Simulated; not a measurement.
# Sb2, RPBE: a self-consistent calculation at fixed positions

Program: an electronic-structure code (development build), plane waves with its own PAW datasets. The cell matches entry 5000214 of the Crystallography Open Database, at 1.016 times its volume per atom.

## Input

Lengths are in Å, energies in eV and positions fractional. Keys for the starting density, mixing and convergence are left out.

```yaml
crystal:
  lattice:
    - [4.331518, 0.0, 0.0]
    - [-2.165759, 3.751211, 0.0]
    - [-2.165759, 1.250404, 3.778164]
  atoms:
    - { symbol: Sb, position: [0.23349, 0.76651, 0.70047] }
    - { symbol: Sb, position: [0.76651, 0.23349, 0.29953] }
kpoints:
  mp_grid: { grid: [5, 5, 5], shift: [0.0, 0.0, 0.0] }
magnetization:
  spin_polarized: false
scf:
  occupations: { method: fermi_dirac }
  lower_state_search: "off"
hamiltonian:
  pseudopotentials: { kind: paw }
  xc: rpbe
basis:
  ecutwfc: 420
```

## Result

- Free energy: -12986.3775 eV per cell, -6493.1887 eV per atom (its zero depends on the PAW datasets)
- Energy extrapolated to zero smearing: -12986.3712 eV per cell
- Valence electrons: 30
- k-points at the start of the run: 19
- Spin: not polarised

Electrons near each atom are the smooth valence density's integral over a sphere (radii in Å: Sb 1.40). The spheres may overlap, only waves up to 11 Å⁻¹ are summed, and the values aren't ionic charges.

| Atom | Electrons |
|---|---|
| Sb 1 | 13.03 |
| Sb 2 | 13.03 |

Long-wave Fourier components of the smooth valence density, as its integral over the cell times exp(-iG·r), in electrons:

| h k l | d, Å | Re | Im |
|---|---|---|---|
| 0 0 1 | 3.778 | -6.39 | 0.00 |
| 0 1 0 | 3.561 | 2.09 | 0.00 |
| 1 -1 -1 | 3.561 | 2.09 | 0.00 |
| 1 0 0 | 3.561 | 2.09 | 0.00 |
| 0 1 1 | 3.128 | -17.9 | 0.00 |
| 1 0 -1 | 3.128 | -17.9 | 0.00 |
| 1 -1 0 | 3.128 | -17.9 | 0.00 |
| 0 1 -1 | 2.261 | 12.3 | 0.00 |
| 1 -1 -2 | 2.261 | 12.3 | 0.00 |
| 1 0 1 | 2.261 | 12.3 | 0.00 |
| 1 1 0 | 2.166 | 12.8 | 0.00 |
| 1 -2 -1 | 2.166 | 12.8 | 0.00 |
| 2 -1 -1 | 2.166 | 12.8 | 0.00 |
| 1 0 -2 | 1.940 | 5.57 | 0.00 |

This state isn't known to be the ground state.
